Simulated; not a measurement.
# SrTi, a composed functional: a self-consistent calculation at fixed positions

Program: an electronic-structure code (development build), plane waves with its own PAW datasets. The cell is a known structure type with other elements put in, then strained and with its atoms displaced. It was generated, and needn't be a real material.

## Input

Lengths are in Å, energies in eV and positions fractional. Keys for the starting density, mixing and convergence are left out.

```yaml
crystal:
  lattice:
    - [3.702407, -0.052941, 0.01283]
    - [-0.052941, 3.578189, 0.143308]
    - [0.01283, 0.143308, 3.564555]
  atoms:
    - { symbol: Sr, position: [0.002926, 0.002078, 0.994256] }
    - { symbol: Ti, position: [0.543621, 0.498822, 0.495374], spin: 1.0 }
kpoints:
  mp_grid: { grid: [5, 5, 5], shift: [0, 0, 0] }
magnetization:
  spin_polarized: true
scf:
  occupations: { method: fermi_dirac, width: 0.0838 }
hamiltonian:
  pseudopotentials: { kind: paw }
  xc:
    exchange: pbe
    correlation: pbe
    exx: { coeff: 0.251, omega: 0.156 }
basis:
  ecutwfc: 420
```

## Result

- Free energy: -6043.0618 eV per cell, -3021.5309 eV per atom (its zero depends on the PAW datasets)
- Energy extrapolated to zero smearing: -6043.0524 eV per cell
- Valence electrons: 22
- k-points at the start of the run: 63
- Spin: collinear
- Total spin moment of the cell: about 0.6 μB

Electrons near each atom are the smooth valence density's integral over a sphere (radii in Å: Sr 1.40, Ti 1.40). The spheres may overlap, only waves up to 11 Å⁻¹ are summed, and the values aren't ionic charges. The spin moments are the program's own, from other spheres that don't overlap.

| Atom | Electrons | Spin moment, μB |
|---|---|---|
| Sr 1 | 8.30 | -0.01 |
| Ti 2 | 10.71 | 0.67 |

Long-wave Fourier components of the smooth valence density, as its integral over the cell times exp(-iG·r), in electrons:

| h k l | d, Å | Re | Im |
|---|---|---|---|
| 1 0 0 | 3.701 | -2.33 | 2.16 |
| 0 1 0 | 3.568 | -2.64 | -0.13 |
| 0 0 1 | 3.556 | -2.65 | -0.04 |
| 0 1 1 | 2.626 | 10.3 | 0.32 |
| 1 -1 0 | 2.608 | 9.93 | -1.80 |
| 1 0 1 | 2.576 | 9.86 | -1.47 |
| 1 0 -1 | 2.553 | 9.65 | -2.07 |
| 1 1 0 | 2.532 | 9.62 | -1.75 |
| 0 1 -1 | 2.423 | 9.38 | -0.31 |
| 1 -1 -1 | 2.158 | -2.25 | 1.50 |
| 1 1 1 | 2.127 | -2.35 | 1.23 |
| 1 -1 1 | 2.052 | -2.35 | 1.32 |
| 1 1 -1 | 2.004 | -2.11 | 1.19 |
| 2 0 0 | 1.851 | 5.76 | -2.44 |

A later search on this cell and these settings reached a state 39 meV per atom lower, so the state above isn't the ground state.
